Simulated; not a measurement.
# Sc4Hg4, revPBE: a self-consistent calculation at fixed positions

Program: an electronic-structure code (development build), plane waves with its own PAW datasets. The cell is strained, with displaced atoms. It was generated, and needn't be a real material.

## Input

Lengths are in Å, energies in eV and positions fractional. Keys for the starting density, mixing and convergence are left out.

```yaml
crystal:
  lattice:
    - [3.488372, 0.013559, -3.533152]
    - [0.030493, 7.04373, 0.003375]
    - [3.481115, 0.016934, 3.525895]
  atoms:
    - { symbol: Sc, position: [0.969898, 0.218297, 0.445708] }
    - { symbol: Sc, position: [0.050135, 0.727005, 0.461473] }
    - { symbol: Sc, position: [0.47602, 0.296642, 0.038948] }
    - { symbol: Sc, position: [0.484307, 0.750533, 0.08442] }
    - { symbol: Hg, position: [0.044809, 0.039262, 0.986857] }
    - { symbol: Hg, position: [0.067905, 0.498519, 0.956553] }
    - { symbol: Hg, position: [0.585978, 0.943493, 0.524167] }
    - { symbol: Hg, position: [0.534383, 0.500854, 0.464577] }
kpoints:
  mp_grid: { grid: [4, 3, 4], shift: [0.5, 0.5, 0.5] }
magnetization:
  spin_polarized: false
scf:
  occupations: { method: gaussian, width: 0.1569 }
  lower_state_search: "off"
hamiltonian:
  pseudopotentials: { kind: paw }
  xc: revpbe
basis:
  ecutwfc: 420
```

## Result

- Free energy: -63851.4490 eV per cell, -7981.4311 eV per atom (its zero depends on the PAW datasets)
- Energy extrapolated to zero smearing: -63851.3983 eV per cell
- Valence electrons: 124
- k-points at the start of the run: 24
- Spin: not polarised

Electrons near each atom are the smooth valence density's integral over a sphere (radii in Å: Sc 1.40, Hg 1.40). The spheres may overlap, only waves up to 11 Å⁻¹ are summed, and the values aren't ionic charges.

| Atom | Electrons |
|---|---|
| Sc 1 | 9.54 |
| Sc 2 | 9.54 |
| Sc 3 | 9.67 |
| Sc 4 | 9.68 |
| Hg 5 | 18.74 |
| Hg 6 | 18.81 |
| Hg 7 | 18.77 |
| Hg 8 | 18.86 |

Long-wave Fourier components of the smooth valence density, as its integral over the cell times exp(-iG·r), in electrons:

| h k l | d, Å | Re | Im |
|---|---|---|---|
| 0 1 0 | 7.043 | -3.93 | 2.32 |
| 1 0 0 | 4.965 | 0.15 | -2.62 |
| 0 0 1 | 4.954 | -0.76 | -6.80 |
| 1 1 0 | 4.069 | 5.35 | -1.61 |
| 0 1 1 | 4.065 | -0.76 | -7.08 |
| 1 -1 0 | 4.047 | 5.98 | 16.2 |
| 0 1 -1 | 4.039 | -2.77 | -12.9 |
| 1 0 -1 | 3.530 | 24.4 | -27.7 |
| 0 2 0 | 3.522 | 24.8 | 1.81 |
| 1 0 1 | 3.485 | 25.7 | -13.2 |
| 1 -1 -1 | 3.157 | 3.08 | 2.71 |
| 1 1 -1 | 3.154 | 2.14 | 7.78 |
| 1 1 1 | 3.134 | -6.06 | -9.62 |
| 1 -1 1 | 3.113 | 1.29 | -8.85 |

This state isn't known to be the ground state.
